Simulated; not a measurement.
# Mg4Dy8, r2SCAN: a self-consistent calculation at fixed positions

Program: an electronic-structure code (development build), plane waves with its own PAW datasets. The system is an isolated atom, molecule or cluster in a periodic box.

## Input

Lengths are in Å, energies in eV and positions fractional. Keys for the starting density, mixing and convergence are left out.

```yaml
crystal:
  lattice:
    - [15.68075, 0.0, 0.0]
    - [0.0, 15.68075, 0.0]
    - [0.0, 0.0, 15.68075]
  atoms:
    - { symbol: Mg, position: [0.5, 0.5, 0.5] }
    - { symbol: Dy, position: [0.616016695, 0.383983305, 0.616016695] }
    - { symbol: Dy, position: [0.616016695, 0.616016695, 0.616016695] }
    - { symbol: Dy, position: [0.616016695, 0.616016695, 0.383983305] }
    - { symbol: Dy, position: [0.616016695, 0.383983305, 0.383983305] }
    - { symbol: Dy, position: [0.383983305, 0.383983305, 0.383983305] }
    - { symbol: Dy, position: [0.383983305, 0.616016695, 0.616016695] }
    - { symbol: Mg, position: [0.73203339, 0.5, 0.5] }
    - { symbol: Dy, position: [0.383983305, 0.383983305, 0.616016695] }
    - { symbol: Dy, position: [0.383983305, 0.616016695, 0.383983305] }
    - { symbol: Mg, position: [0.5, 0.5, 0.73203339] }
    - { symbol: Mg, position: [0.5, 0.73203339, 0.5] }
kpoints:
  mp_grid: { grid: [1, 1, 1], shift: [0.0, 0.0, 0.0] }
magnetization:
  spin_polarized: false
scf:
  occupations: { method: fermi_dirac }
hamiltonian:
  pseudopotentials: { kind: paw }
  xc: r2scan
basis:
  ecutwfc: 500
```

## Result

- Free energy: -92599.3821 eV per cell, -7716.6152 eV per atom (its zero depends on the PAW datasets)
- Energy extrapolated to zero smearing: -92597.9401 eV per cell
- Valence electrons: 200
- k-points at the start of the run: 1
- Spin: not polarised

Electrons near each atom are the smooth valence density's integral over a sphere (radii in Å: Mg 1.40, Dy 1.40). The spheres may overlap, only waves up to 11 Å⁻¹ are summed, and the values aren't ionic charges.

| Atom | Electrons |
|---|---|
| Mg 1 | 9.11 |
| Dy 2 | 17.81 |
| Dy 3 | 17.82 |
| Dy 4 | 17.81 |
| Dy 5 | 17.79 |
| Dy 6 | 17.76 |
| Dy 7 | 17.81 |
| Mg 8 | 8.88 |
| Dy 9 | 17.79 |
| Dy 10 | 17.79 |
| Mg 11 | 8.88 |
| Mg 12 | 8.88 |

Long-wave Fourier components of the smooth valence density, as its integral over the cell times exp(-iG·r), in electrons:

| h k l | d, Å | Re | Im |
|---|---|---|---|
| 0 0 1 | 15.681 | -147 | 9.81 |
| 0 1 0 | 15.681 | -147 | 9.81 |
| 1 0 0 | 15.681 | -147 | 9.81 |
| 0 1 1 | 11.088 | 107 | -19.4 |
| 0 1 -1 | 11.088 | 107 | 0.00 |
| 1 0 1 | 11.088 | 107 | -19.4 |
| 1 0 -1 | 11.088 | 107 | 0.00 |
| 1 1 0 | 11.088 | 107 | -19.4 |
| 1 -1 0 | 11.088 | 107 | 0.00 |
| 1 1 1 | 9.053 | -74.9 | 28.6 |
| 1 1 -1 | 9.053 | -75.0 | 9.57 |
| 1 -1 1 | 9.053 | -75.0 | 9.57 |
| 1 -1 -1 | 9.053 | -75.0 | -9.57 |
| 0 0 2 | 7.840 | 36.4 | -1.91 |

This state isn't known to be the ground state.
